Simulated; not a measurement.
# Co5TbDy2Se6, r2SCAN: a self-consistent calculation at fixed positions

Program: an electronic-structure code (development build), plane waves with its own PAW datasets. The cell is a stack of two films. It was generated, and needn't be a real material.

## Input

Lengths are in Å, energies in eV and positions fractional. Keys for the starting density, mixing and convergence are left out.

```yaml
crystal:
  lattice:
    - [4.55528, -0.071531, -0.107304]
    - [0.063937, -4.062502, 0.054615]
    - [-0.383203, -0.218205, 15.845374]
  atoms:
    - { symbol: Co, position: [0.175148, 0.615191, 0.147148] }
    - { symbol: Co, position: [0.669357, 0.657085, 0.059098] }
    - { symbol: Co, position: [0.144203, 0.197144, 0.251129] }
    - { symbol: Co, position: [0.412257, 0.092609, 0.101128] }
    - { symbol: Co, position: [0.86136, 0.15498, 0.078015] }
    - { symbol: Tb, position: [0.67048, 0.607454, 0.247279] }
    - { symbol: Dy, position: [0.305097, 0.319658, 0.727707] }
    - { symbol: Dy, position: [0.835342, 0.83123, 0.533705] }
    - { symbol: Se, position: [0.307129, 0.407039, 0.564943] }
    - { symbol: Se, position: [0.834393, 0.85835, 0.702894] }
    - { symbol: Se, position: [0.334968, 0.870021, 0.396968] }
    - { symbol: Se, position: [0.756394, 0.357018, 0.888259] }
    - { symbol: Se, position: [0.28346, 0.863137, 0.86548] }
    - { symbol: Se, position: [0.831663, 0.380834, 0.394512] }
kpoints:
  mp_grid: { grid: [4, 5, 2], shift: [0.0, 0.0, 0.5] }
magnetization:
  spin_polarized: false
scf:
  occupations: { method: fermi_dirac }
  lower_state_search: standard
hamiltonian:
  pseudopotentials: { kind: paw }
  xc: r2scan
basis:
  ecutwfc: 500
```

## Result

- Free energy: -89706.9266 eV per cell, -6407.6376 eV per atom (its zero depends on the PAW datasets)
- Energy extrapolated to zero smearing: -89706.3362 eV per cell
- Valence electrons: 240
- k-points at the start of the run: 20
- Spin: not polarised

Electrons near each atom are the smooth valence density's integral over a sphere (radii in Å: Co 1.39, Tb 1.40, Dy 1.40, Se 1.40). The spheres may overlap, only waves up to 11 Å⁻¹ are summed, and the values aren't ionic charges.

| Atom | Electrons |
|---|---|
| Co 1 | 16.68 |
| Co 2 | 16.72 |
| Co 3 | 16.40 |
| Co 4 | 16.88 |
| Co 5 | 16.87 |
| Tb 6 | 16.93 |
| Dy 7 | 17.82 |
| Dy 8 | 17.84 |
| Se 9 | 15.24 |
| Se 10 | 15.16 |
| Se 11 | 14.90 |
| Se 12 | 14.68 |
| Se 13 | 14.78 |
| Se 14 | 15.07 |

Long-wave Fourier components of the smooth valence density, as its integral over the cell times exp(-iG·r), in electrons:

| h k l | d, Å | Re | Im |
|---|---|---|---|
| 0 0 1 | 15.827 | 10.9 | -25.2 |
| 0 0 2 | 7.914 | -6.91 | -29.1 |
| 0 0 3 | 5.276 | -19.9 | -24.6 |
| 1 0 0 | 4.550 | 0.80 | 2.70 |
| 1 0 -1 | 4.430 | -13.7 | 8.93 |
| 1 0 1 | 4.317 | -7.09 | 4.08 |
| 0 1 0 | 4.060 | -6.87 | -0.22 |
| 1 0 -2 | 4.029 | -1.04 | 28.1 |
| 0 1 1 | 3.960 | 4.07 | -1.49 |
| 0 0 4 | 3.957 | -19.7 | -17.3 |
| 0 1 -1 | 3.906 | 3.49 | -15.7 |
| 1 0 2 | 3.864 | -6.69 | 24.6 |
| 0 1 2 | 3.655 | 9.50 | 10.9 |
| 0 1 -2 | 3.571 | 5.41 | 11.2 |

This state isn't known to be the ground state.
